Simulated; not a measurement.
# Rb4Mn2Na2O8, PBE: a self-consistent calculation at fixed positions

Program: an electronic-structure code (development build), plane waves with its own PAW datasets. The cell is a slab in vacuum. It was generated, and needn't be a real material.

## Input

Lengths are in Å, energies in eV and positions fractional. Keys for the starting density, mixing and convergence are left out.

```yaml
crystal:
  lattice:
    - [5.947696, 0.0, 0.0]
    - [0.07699, -5.793073, 0.0]
    - [0.0, 0.0, 23.72625314]
  atoms:
    - { symbol: Rb, position: [0.242218, 0.27084, 0.53345145] }
    - { symbol: Rb, position: [0.74509, 0.657619, 0.53457541] }
    - { symbol: Rb, position: [0.229809, 0.799012, 0.64174706] }
    - { symbol: Rb, position: [0.742429, 0.131345, 0.43006144] }
    - { symbol: Mn, position: [0.238886, 0.757769, 0.45364731] }
    - { symbol: Mn, position: [0.751188, 0.153696, 0.61737215] }
    - { symbol: Na, position: [0.24447, 0.359831, 0.37512634] }
    - { symbol: Na, position: [0.744647, 0.615301, 0.35825294] }
    - { symbol: O, position: [0.244021, 0.760726, 0.52317743] }
    - { symbol: O, position: [0.725537, 0.161454, 0.54414565] }
    - { symbol: O, position: [0.252204, 0.047983, 0.42794226] }
    - { symbol: O, position: [0.741105, 0.890976, 0.64151043] }
    - { symbol: O, position: [0.022766, 0.620006, 0.42960298] }
    - { symbol: O, position: [0.515764, 0.313648, 0.63761657] }
    - { symbol: O, position: [0.965335, 0.292129, 0.64091539] }
    - { symbol: O, position: [0.468901, 0.62836, 0.42854687] }
kpoints:
  mp_grid: { grid: [3, 3, 1], shift: [0.0, 0.0, 0.0] }
magnetization:
  spin_polarized: false
scf:
  occupations: { method: fermi_dirac }
  lower_state_search: "off"
hamiltonian:
  pseudopotentials: { kind: paw }
  xc: pbe
efield:
  axis: 3
  dipole_correction: true
basis:
  ecutwfc: 420
```

## Result

- Free energy: -28382.6872 eV per cell, -1773.9179 eV per atom (its zero depends on the PAW datasets)
- Energy extrapolated to zero smearing: -28382.4425 eV per cell
- Valence electrons: 132
- k-points at the start of the run: 5
- Spin: not polarised

Electrons near each atom are the smooth valence density's integral over a sphere (radii in Å: Rb 1.40, Mn 1.40, Na 1.40, O 0.95). The spheres may overlap, only waves up to 11 Å⁻¹ are summed, and the values aren't ionic charges.

| Atom | Electrons |
|---|---|
| Rb 1 | 7.49 |
| Rb 2 | 7.49 |
| Rb 3 | 7.44 |
| Rb 4 | 7.47 |
| Mn 5 | 17.57 |
| Mn 6 | 17.51 |
| Na 7 | 8.37 |
| Na 8 | 8.27 |
| O 9 | 5.70 |
| O 10 | 5.63 |
| O 11 | 5.61 |
| O 12 | 5.67 |
| O 13 | 5.74 |
| O 14 | 5.54 |
| O 15 | 5.66 |
| O 16 | 5.70 |

Long-wave Fourier components of the smooth valence density, as its integral over the cell times exp(-iG·r), in electrons:

| h k l | d, Å | Re | Im |
|---|---|---|---|
| 0 0 1 | 23.726 | -107 | 7.97 |
| 0 0 2 | 11.863 | 49.2 | -6.42 |
| 0 0 3 | 7.909 | 7.40 | -5.91 |
| 1 0 0 | 5.947 | 0.51 | -0.15 |
| 0 0 4 | 5.932 | -33.8 | 20.4 |
| 0 1 0 | 5.793 | 0.58 | 1.78 |
| 1 0 1 | 5.769 | -14.0 | 4.15 |
| 1 0 -1 | 5.769 | 13.4 | 3.74 |
| 0 1 1 | 5.628 | 11.3 | 10.1 |
| 0 1 -1 | 5.628 | -13.3 | -18.1 |
| 1 0 2 | 5.316 | 22.9 | -12.3 |
| 1 0 -2 | 5.316 | -23.1 | -12.5 |
| 0 1 2 | 5.206 | -17.9 | -8.81 |
| 0 1 -2 | 5.206 | 21.3 | 28.1 |

This state isn't known to be the ground state.
